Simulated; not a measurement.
# C6N2Br2, PBE: a self-consistent calculation at fixed positions

Program: an electronic-structure code (development build), plane waves with its own PAW datasets. The cell is strained, with displaced atoms. It was generated, and needn't be a real material.

## Input

Lengths are in Å, energies in eV and positions fractional. Keys for the starting density, mixing and convergence are left out.

```yaml
crystal:
  lattice:
    - [5.051171, -0.104657, -0.162934]
    - [-0.126808, 6.323305, -0.082983]
    - [-0.811957, -0.070237, 6.380684]
  atoms:
    - { symbol: C, position: [0.036782, 0.251478, 0.737542] }
    - { symbol: C, position: [0.966985, 0.755044, 0.256411] }
    - { symbol: C, position: [0.892048, 0.249419, 0.887658] }
    - { symbol: C, position: [0.107831, 0.751778, 0.117936] }
    - { symbol: C, position: [0.71709, 0.24831, 0.038027] }
    - { symbol: C, position: [0.282143, 0.750252, 0.959491] }
    - { symbol: "N", position: [0.580855, 0.2439, 0.16391] }
    - { symbol: "N", position: [0.420982, 0.748343, 0.829685] }
    - { symbol: Br, position: [0.244384, 0.247125, 0.53174] }
    - { symbol: Br, position: [0.753594, 0.749714, 0.468011] }
kpoints:
  mp_grid: { grid: [4, 3, 3], shift: [0.0, 0.0, 0.0] }
magnetization:
  spin_polarized: false
scf:
  occupations: { method: fermi_dirac }
  lower_state_search: "off"
hamiltonian:
  pseudopotentials: { kind: paw }
  xc: pbe
basis:
  ecutwfc: 420
```

## Result

- Free energy: -7831.6207 eV per cell, -783.1621 eV per atom (its zero depends on the PAW datasets)
- Energy extrapolated to zero smearing: -7831.6207 eV per cell
- Valence electrons: 48
- k-points at the start of the run: 19
- Spin: not polarised

Electrons near each atom are the smooth valence density's integral over a sphere (radii in Å: C 1.06, N 1.02, Br 1.40). The spheres may overlap, only waves up to 11 Å⁻¹ are summed, and the values aren't ionic charges.

| Atom | Electrons |
|---|---|
| C 1 | 4.15 |
| C 2 | 4.29 |
| C 3 | 4.41 |
| C 4 | 4.54 |
| C 5 | 5.00 |
| C 6 | 4.81 |
| N 7 | 5.29 |
| N 8 | 5.20 |
| Br 9 | 6.19 |
| Br 10 | 6.12 |

Long-wave Fourier components of the smooth valence density, as the integral over the cell of the density times exp(-iG·r), in electrons:

| h k l | d, Å | Re | Im |
|---|---|---|---|
| 0 0 1 | 6.349 | 5.04 | 0.02 |
| 0 1 0 | 6.317 | 0.39 | 0.00 |
| 1 0 0 | 4.987 | 2.68 | 0.00 |
| 0 1 -1 | 4.543 | -3.22 | 0.17 |
| 0 1 1 | 4.417 | 3.24 | -0.44 |
| 1 0 -1 | 4.265 | -7.15 | 0.33 |
| 1 -1 0 | 4.001 | -3.53 | 0.07 |
| 1 1 0 | 3.833 | 3.60 | 0.03 |
| 1 0 1 | 3.650 | 3.07 | 0.00 |
| 1 -1 -1 | 3.566 | -2.32 | -0.18 |
| 1 1 -1 | 3.504 | 2.03 | 0.38 |
| 1 -1 1 | 3.229 | -27.5 | -0.01 |
| 0 0 2 | 3.175 | 1.89 | -0.30 |
| 0 2 0 | 3.159 | -27.1 | -0.27 |

This state isn't known to be the ground state.
